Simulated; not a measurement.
# Ag2Sn2Bi, PBE: a self-consistent calculation at fixed positions

Program: an electronic-structure code (development build), plane waves with its own PAW datasets. The cell is a known structure type with other elements put in, at an estimated volume. It was generated, and needn't be a real material.

## Input

Lengths are in Å, energies in eV and positions fractional. Keys for the starting density, mixing and convergence are left out.

```yaml
crystal:
  lattice:
    - [0.0, 4.237097, 0.0]
    - [4.237097, 0.0, 0.0]
    - [2.118549, 2.118549, -6.765639]
  atoms:
    - { symbol: Ag, position: [0.25, 0.75, 0.5] }
    - { symbol: Ag, position: [0.75, 0.25, 0.5] }
    - { symbol: Sn, position: [0.344, 0.344, 0.312] }
    - { symbol: Sn, position: [0.656, 0.656, 0.688] }
    - { symbol: Bi, position: [0.0, 0.0, 0.0] }
kpoints:
  mp_grid: { grid: [5, 5, 3], shift: [0.0, 0.0, 0.5] }
magnetization:
  spin_polarized: false
scf:
  occupations: { method: fermi_dirac }
  lower_state_search: "off"
hamiltonian:
  pseudopotentials: { kind: paw }
  xc: pbe
basis:
  ecutwfc: 420
```

## Result

- Free energy: -39621.5813 eV per cell, -7924.3163 eV per atom (its zero depends on the PAW datasets)
- Energy extrapolated to zero smearing: -39621.5324 eV per cell
- Valence electrons: 81
- k-points at the start of the run: 24
- Spin: not polarised

Electrons near each atom are the smooth valence density's integral over a sphere (radii in Å: Ag 1.40, Sn 1.40, Bi 1.40). The spheres may overlap, only waves up to 11 Å⁻¹ are summed, and the values aren't ionic charges.

| Atom | Electrons |
|---|---|
| Ag 1 | 18.59 |
| Ag 2 | 18.59 |
| Sn 3 | 12.59 |
| Sn 4 | 12.59 |
| Bi 5 | 12.62 |

Long-wave Fourier components of the smooth valence density, as its integral over the cell times exp(-iG·r), in electrons:

| h k l | d, Å | Re | Im |
|---|---|---|---|
| 0 0 1 | 6.766 | -31.1 | 0.00 |
| 0 1 0 | 4.043 | -1.04 | 0.00 |
| 1 0 0 | 4.043 | -1.04 | 0.00 |
| 0 1 1 | 4.043 | -1.04 | 0.00 |
| 1 0 1 | 4.043 | -1.04 | 0.00 |
| 0 0 2 | 3.383 | 23.3 | 0.00 |
| 0 1 2 | 3.088 | 24.4 | 0.00 |
| 0 1 -1 | 3.088 | 24.4 | 0.00 |
| 1 0 2 | 3.088 | 24.4 | 0.00 |
| 1 0 -1 | 3.088 | 24.4 | 0.00 |
| 1 -1 0 | 2.996 | -1.15 | 0.00 |
| 1 1 1 | 2.996 | -1.12 | 0.00 |
| 1 1 0 | 2.740 | 24.8 | 0.00 |
| 1 1 2 | 2.740 | 24.8 | 0.00 |

This state isn't known to be the ground state.
